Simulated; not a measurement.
# Ru2O4, LC-ωPBE: a self-consistent calculation at fixed positions

Program: an electronic-structure code (development build), plane waves with its own PAW datasets. The cell matches entry 1548818 of the Crystallography Open Database, at 0.971 times its volume per atom.

## Input

Lengths are in Å, energies in eV and positions fractional. Keys for the starting density, mixing and convergence are left out.

```yaml
crystal:
  lattice:
    - [4.448441, 0.0, 0.0]
    - [0.0, 4.448441, 0.0]
    - [0.0, 0.0, 3.076544]
  atoms:
    - { symbol: Ru, position: [0.0, 0.0, 0.0], spin: 2.0 }
    - { symbol: Ru, position: [0.5, 0.5, 0.5], spin: -2.0 }
    - { symbol: O, position: [0.3058, 0.3058, 0.0], spin: 0.0 }
    - { symbol: O, position: [0.1942, 0.8058, 0.5], spin: 0.0 }
    - { symbol: O, position: [0.6942, 0.6942, 0.0], spin: 0.0 }
    - { symbol: O, position: [0.8058, 0.1942, 0.5], spin: 0.0 }
kpoints:
  mp_grid: { grid: [4, 4, 6], shift: [0, 0, 0] }
magnetization:
  spin_polarized: true
scf:
  occupations: { method: fermi_dirac }
hamiltonian:
  pseudopotentials: { kind: paw }
  xc: lc_wpbe
basis:
  ecutwfc: 420
```

## Result

- Free energy: -14021.2105 eV per cell, -2336.8684 eV per atom (its zero depends on the PAW datasets)
- Energy extrapolated to zero smearing: -14021.2105 eV per cell
- Valence electrons: 56
- k-points at the start of the run: 28
- Spin: collinear
- Total spin moment of the cell: about 0.0 μB

Electrons near each atom are the smooth valence density's integral over a sphere (radii in Å: Ru 1.40, O 0.95). The spheres may overlap, only waves up to 11 Å⁻¹ are summed, and the values aren't ionic charges. The spin moments are the program's own, from other spheres that don't overlap.

| Atom | Electrons | Spin moment, μB |
|---|---|---|
| Ru 1 | 15.86 | 1.15 |
| Ru 2 | 15.86 | -1.15 |
| O 3 | 5.85 | 0.00 |
| O 4 | 5.85 | 0.00 |
| O 5 | 5.85 | 0.00 |
| O 6 | 5.85 | 0.00 |

Long-wave Fourier components of the smooth valence density, as its integral over the cell times exp(-iG·r), in electrons:

| h k l | d, Å | Re | Im |
|---|---|---|---|
| 1 1 0 | 3.146 | 21.6 | 0.00 |
| 1 -1 0 | 3.146 | 21.6 | 0.00 |
| 0 1 1 | 2.530 | 10.4 | 0.00 |
| 0 1 -1 | 2.530 | 10.4 | 0.00 |
| 1 0 1 | 2.530 | 10.4 | 0.00 |
| 1 0 -1 | 2.530 | 10.4 | 0.00 |
| 0 2 0 | 2.224 | 3.02 | 0.00 |
| 2 0 0 | 2.224 | 3.02 | 0.00 |
| 1 1 1 | 2.199 | -11.9 | 0.00 |
| 1 1 -1 | 2.199 | -11.9 | 0.00 |
| 1 -1 1 | 2.199 | 11.9 | 0.00 |
| 1 -1 -1 | 2.199 | 11.9 | 0.00 |
| 1 2 0 | 1.989 | 7.51 | 0.00 |
| 1 -2 0 | 1.989 | -7.51 | 0.00 |

This state isn't known to be the ground state.
